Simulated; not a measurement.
# In4Se4, HSE06: a self-consistent calculation at fixed positions

Program: an electronic-structure code (development build), plane waves with its own PAW datasets. The cell is a known structure type with other elements put in, then strained and with its atoms displaced. It was generated, and needn't be a real material.

## Input

Lengths are in Å, energies in eV and positions fractional. Keys for the starting density, mixing and convergence are left out.

```yaml
crystal:
  lattice:
    - [4.836602, 0.004489, 0.01372]
    - [0.010753, 11.122696, 0.191027]
    - [0.012167, 0.070724, 4.138792]
  atoms:
    - { symbol: In, position: [0.068852, 0.11742, 0.952209] }
    - { symbol: In, position: [0.925173, 0.898742, 0.019007] }
    - { symbol: In, position: [0.590193, 0.368818, 0.531174] }
    - { symbol: In, position: [0.412816, 0.598267, 0.510132] }
    - { symbol: Se, position: [0.902434, 0.36332, 0.087451] }
    - { symbol: Se, position: [0.019335, 0.681358, 0.020156] }
    - { symbol: Se, position: [0.489564, 0.176415, 0.435953] }
    - { symbol: Se, position: [0.470596, 0.854091, 0.471725] }
kpoints:
  mp_grid: { grid: [3, 1, 3], shift: [0, 0, 0] }
magnetization:
  spin_polarized: false
scf:
  occupations: { method: methfessel_paxton, width: 0.0174 }
hamiltonian:
  pseudopotentials: { kind: paw }
  xc: hse06
basis:
  ecutwfc: 420
```

## Result

The hybrid ran on the mesh above. Its free energy and density were then corrected to a 4×2×4 mesh, by adding the change that a PBE run showed between the two meshes.

- Free energy: -44290.2459 eV per cell, -5536.2807 eV per atom (its zero depends on the PAW datasets)
- Valence electrons: 116
- k-points at the start of the run: 5
- Spin: not polarised

Electrons near each atom are the smooth valence density's integral over a sphere (radii in Å: In 1.40, Se 1.40). The spheres may overlap, only waves up to 11 Å⁻¹ are summed, and the values aren't ionic charges.

| Atom | Electrons |
|---|---|
| In 1 | 11.31 |
| In 2 | 11.43 |
| In 3 | 11.79 |
| In 4 | 11.27 |
| Se 5 | 15.11 |
| Se 6 | 15.01 |
| Se 7 | 15.17 |
| Se 8 | 14.87 |

Long-wave Fourier components of the smooth valence density, as its integral over the cell times exp(-iG·r), in electrons:

| h k l | d, Å | Re | Im |
|---|---|---|---|
| 0 1 0 | 11.118 | 0.35 | -2.04 |
| 0 2 0 | 5.559 | -16.6 | 5.82 |
| 1 0 0 | 4.837 | -1.37 | 3.32 |
| 1 1 0 | 4.438 | 9.24 | 0.63 |
| 1 -1 0 | 4.432 | -10.3 | -10.7 |
| 0 0 1 | 4.137 | -1.04 | -11.6 |
| 0 1 1 | 3.921 | -0.53 | 5.46 |
| 0 1 -1 | 3.834 | 4.92 | 3.68 |
| 0 3 0 | 3.706 | -0.04 | 1.19 |
| 1 2 0 | 3.652 | -20.6 | -2.07 |
| 1 -2 0 | 3.646 | 25.1 | 2.03 |
| 0 2 1 | 3.375 | 7.10 | 3.49 |
| 0 2 -1 | 3.266 | -3.95 | -6.88 |
| 1 0 1 | 3.153 | 70.5 | 6.87 |

This state isn't known to be the ground state.
